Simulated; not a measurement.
# Rh2Li2O4, LDA: a self-consistent calculation at fixed positions

Program: an electronic-structure code (development build), plane waves with its own PAW datasets. The cell is disordered. It was generated, and needn't be a real material.

## Input

Lengths are in Å, energies in eV and positions fractional. Keys for the starting density, mixing and convergence are left out.

```yaml
crystal:
  lattice:
    - [3.79136, 0.033958, 0.22528]
    - [-1.065772, 4.443003, -0.776045]
    - [0.378755, 0.687168, 4.697777]
  atoms:
    - { symbol: Rh, position: [0.973895, 0.543677, 0.632208] }
    - { symbol: Rh, position: [0.218436, 0.146841, 0.324103] }
    - { symbol: Li, position: [0.528897, 0.6182, 0.058872] }
    - { symbol: Li, position: [0.594774, 0.868013, 0.519011] }
    - { symbol: O, position: [0.686379, 0.151577, 0.85352] }
    - { symbol: O, position: [0.245005, 0.993873, 0.896318] }
    - { symbol: O, position: [0.08947, 0.300582, 0.953286] }
    - { symbol: O, position: [0.787335, 0.336681, 0.232001] }
kpoints:
  mp_grid: { grid: [5, 4, 4], shift: [0.0, 0.0, 0.5] }
magnetization:
  spin_polarized: false
scf:
  occupations: { method: fermi_dirac }
  lower_state_search: "off"
hamiltonian:
  pseudopotentials: { kind: paw }
  xc: lda
basis:
  ecutwfc: 420
```

## Result

- Free energy: -15167.2531 eV per cell, -1895.9066 eV per atom (its zero depends on the PAW datasets)
- Energy extrapolated to zero smearing: -15167.1719 eV per cell
- Valence electrons: 64
- k-points at the start of the run: 40
- Spin: not polarised

Electrons near each atom are the smooth valence density's integral over a sphere (radii in Å: Rh 1.40, Li 1.40, O 0.95). The spheres may overlap, only waves up to 11 Å⁻¹ are summed, and the values aren't ionic charges.

| Atom | Electrons |
|---|---|
| Rh 1 | 16.27 |
| Rh 2 | 16.38 |
| Li 3 | 3.08 |
| Li 4 | 3.42 |
| O 5 | 5.57 |
| O 6 | 5.52 |
| O 7 | 5.63 |
| O 8 | 5.57 |

Long-wave Fourier components of the smooth valence density, as the integral over the cell of the density times exp(-iG·r), in electrons:

| h k l | d, Å | Re | Im |
|---|---|---|---|
| 0 0 1 | 4.716 | -2.98 | 0.96 |
| 0 1 0 | 4.509 | -1.16 | -17.2 |
| 1 0 0 | 3.663 | 14.2 | -6.75 |
| 0 1 -1 | 3.281 | 15.2 | 1.96 |
| 0 1 1 | 3.237 | -4.68 | -11.5 |
| 1 -1 0 | 3.224 | -6.33 | -7.40 |
| 1 0 1 | 3.099 | -12.4 | 5.43 |
| 1 -1 1 | 2.833 | 0.44 | -9.67 |
| 1 0 -1 | 2.723 | 0.74 | -4.60 |
| 1 1 0 | 2.572 | -13.6 | -13.1 |
| 1 -1 -1 | 2.518 | 2.89 | 17.2 |
| 0 0 2 | 2.358 | -3.53 | 4.78 |
| 1 1 1 | 2.343 | 0.80 | -5.28 |
| 0 2 0 | 2.254 | 2.84 | -9.53 |

This state isn't known to be the ground state.
